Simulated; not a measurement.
# Ba2Mg4Li4Si3Ge, r2SCAN: a self-consistent calculation at fixed positions

Program: an electronic-structure code (development build), plane waves with its own PAW datasets. The cell is a crystal's, with a point defect. It was generated, and needn't be a real material.

## Input

Lengths are in Å, energies in eV and positions fractional. Keys for the starting density, mixing and convergence are left out.

```yaml
crystal:
  lattice:
    - [6.908364, 3.9856, -0.009258]
    - [-2.288466, 3.960795, -0.00146]
    - [2.295392, 1.321062, 8.864571]
  atoms:
    - { symbol: Ba, position: [0.011953, 0.984345, 0.998526] }
    - { symbol: Ba, position: [0.511572, 0.517686, 0.995185] }
    - { symbol: Mg, position: [0.135838, 0.001326, 0.585737] }
    - { symbol: Mg, position: [0.648199, 0.508264, 0.594571] }
    - { symbol: Mg, position: [0.372932, 0.508823, 0.403619] }
    - { symbol: Mg, position: [0.882406, 0.988837, 0.398266] }
    - { symbol: Li, position: [0.090808, 0.512739, 0.275521] }
    - { symbol: Li, position: [0.571028, 0.008119, 0.282029] }
    - { symbol: Li, position: [0.426355, 0.00126, 0.721636] }
    - { symbol: Li, position: [0.919723, 0.503433, 0.710908] }
    - { symbol: Si, position: [0.223557, 0.998732, 0.268116] }
    - { symbol: Si, position: [0.733274, 0.507252, 0.293028] }
    - { symbol: Si, position: [0.249551, 0.49542, 0.726706] }
    - { symbol: Ge, position: [0.758796, 0.9919, 0.727745] }
kpoints:
  mp_grid: { grid: [3, 4, 2], shift: [0.0, 0.0, 0.5] }
magnetization:
  spin_polarized: false
scf:
  occupations: { method: fermi_dirac }
  lower_state_search: "off"
hamiltonian:
  pseudopotentials: { kind: paw }
  xc: r2scan
basis:
  ecutwfc: 500
```

## Result

- Free energy: -26680.4205 eV per cell, -1905.7443 eV per atom (its zero depends on the PAW datasets)
- Energy extrapolated to zero smearing: -26680.3974 eV per cell
- Valence electrons: 98
- k-points at the start of the run: 12
- Spin: not polarised

Electrons near each atom are the smooth valence density's integral over a sphere (radii in Å: Ba 1.40, Mg 1.40, Li 1.40, Si 1.40, Ge 1.40). The spheres may overlap, only waves up to 11 Å⁻¹ are summed, and the values aren't ionic charges.

| Atom | Electrons |
|---|---|
| Ba 1 | 7.35 |
| Ba 2 | 7.34 |
| Mg 3 | 8.89 |
| Mg 4 | 8.92 |
| Mg 5 | 8.89 |
| Mg 6 | 8.94 |
| Li 7 | 2.84 |
| Li 8 | 2.73 |
| Li 9 | 2.74 |
| Li 10 | 2.82 |
| Si 11 | 3.25 |
| Si 12 | 3.21 |
| Si 13 | 3.15 |
| Ge 14 | 12.98 |

Long-wave Fourier components of the smooth valence density, as its integral over the cell times exp(-iG·r), in electrons:

| h k l | d, Å | Re | Im |
|---|---|---|---|
| 0 0 1 | 8.868 | -20.1 | 9.25 |
| 1 0 0 | 7.644 | 1.69 | 9.62 |
| 1 0 1 | 6.833 | -11.6 | -1.66 |
| 1 0 -1 | 5.114 | 9.54 | -1.65 |
| 0 1 0 | 4.574 | 9.36 | 3.43 |
| 0 0 2 | 4.434 | -3.00 | -1.23 |
| 1 0 2 | 4.421 | 2.72 | -10.0 |
| 0 1 -1 | 4.066 | -0.96 | -8.52 |
| 0 1 1 | 4.064 | -0.94 | 8.29 |
| 2 0 1 | 3.942 | 22.4 | -12.3 |
| 1 -1 0 | 3.926 | 26.1 | 7.10 |
| 1 1 0 | 3.925 | 24.0 | 7.26 |
| 2 0 0 | 3.822 | -5.29 | -1.06 |
| 1 -1 1 | 3.803 | -7.13 | -0.55 |

This state isn't known to be the ground state.
